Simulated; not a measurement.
# Na4I3Br, PBE: a self-consistent calculation at fixed positions

Program: an electronic-structure code (development build), plane waves with its own PAW datasets. The cell is a crystal's, with a point defect. It was generated, and needn't be a real material.

## Input

Lengths are in Å, energies in eV and positions fractional. Keys for the starting density, mixing and convergence are left out.

```yaml
crystal:
  lattice:
    - [-6.579029, 3.179091, 3.352147]
    - [3.177329, -3.305612, 6.606443]
    - [3.32046, 3.310236, -0.069254]
  atoms:
    - { symbol: Na, position: [0.970246, 0.015875, 0.939038] }
    - { symbol: Na, position: [0.970194, 0.509113, 0.485404] }
    - { symbol: Na, position: [0.464157, 0.746704, 0.224614] }
    - { symbol: Na, position: [0.545649, 0.308818, 0.743832] }
    - { symbol: I, position: [0.231492, 0.400589, 0.145814] }
    - { symbol: I, position: [0.237962, 0.896191, 0.601396] }
    - { symbol: Br, position: [0.771692, 0.156675, 0.417049] }
    - { symbol: I, position: [0.718273, 0.622989, 0.832833] }
kpoints:
  mp_grid: { grid: [3, 3, 4], shift: [0.5, 0.0, 0.5] }
magnetization:
  spin_polarized: false
scf:
  occupations: { method: fermi_dirac }
  lower_state_search: "off"
hamiltonian:
  pseudopotentials: { kind: paw }
  xc: pbe
basis:
  ecutwfc: 420
```

## Result

- Free energy: -31277.8476 eV per cell, -3909.7309 eV per atom (its zero depends on the PAW datasets)
- Energy extrapolated to zero smearing: -31277.8476 eV per cell
- Valence electrons: 94
- k-points at the start of the run: 18
- Spin: not polarised

Electrons near each atom are the smooth valence density's integral over a sphere (radii in Å: Na 1.40, I 1.40, Br 1.40). The spheres may overlap, only waves up to 11 Å⁻¹ are summed, and the values aren't ionic charges.

| Atom | Electrons |
|---|---|
| Na 1 | 8.16 |
| Na 2 | 8.18 |
| Na 3 | 8.17 |
| Na 4 | 8.24 |
| I 5 | 15.14 |
| I 6 | 15.13 |
| Br 7 | 6.08 |
| I 8 | 15.18 |

Long-wave Fourier components of the smooth valence density, as its integral over the cell times exp(-iG·r), in electrons:

| h k l | d, Å | Re | Im |
|---|---|---|---|
| 0 1 0 | 7.939 | -11.3 | 6.25 |
| 1 0 0 | 7.556 | 1.03 | -6.09 |
| 1 -1 0 | 5.964 | 5.93 | -3.79 |
| 1 1 0 | 5.087 | 3.74 | -11.3 |
| 1 0 -1 | 4.502 | 12.6 | 5.56 |
| 0 0 1 | 4.452 | 0.14 | 8.67 |
| 0 1 -1 | 4.006 | -1.26 | -8.57 |
| 0 2 0 | 3.969 | 7.59 | 9.68 |
| 1 -1 -1 | 3.954 | -5.35 | 7.05 |
| 1 1 -1 | 3.878 | -13.9 | -3.48 |
| 2 0 0 | 3.778 | -12.9 | -3.70 |
| 0 1 1 | 3.771 | -10.9 | 3.05 |
| 1 -2 0 | 3.767 | -11.1 | -3.00 |
| 2 -1 0 | 3.642 | 6.45 | 10.2 |

This state isn't known to be the ground state.
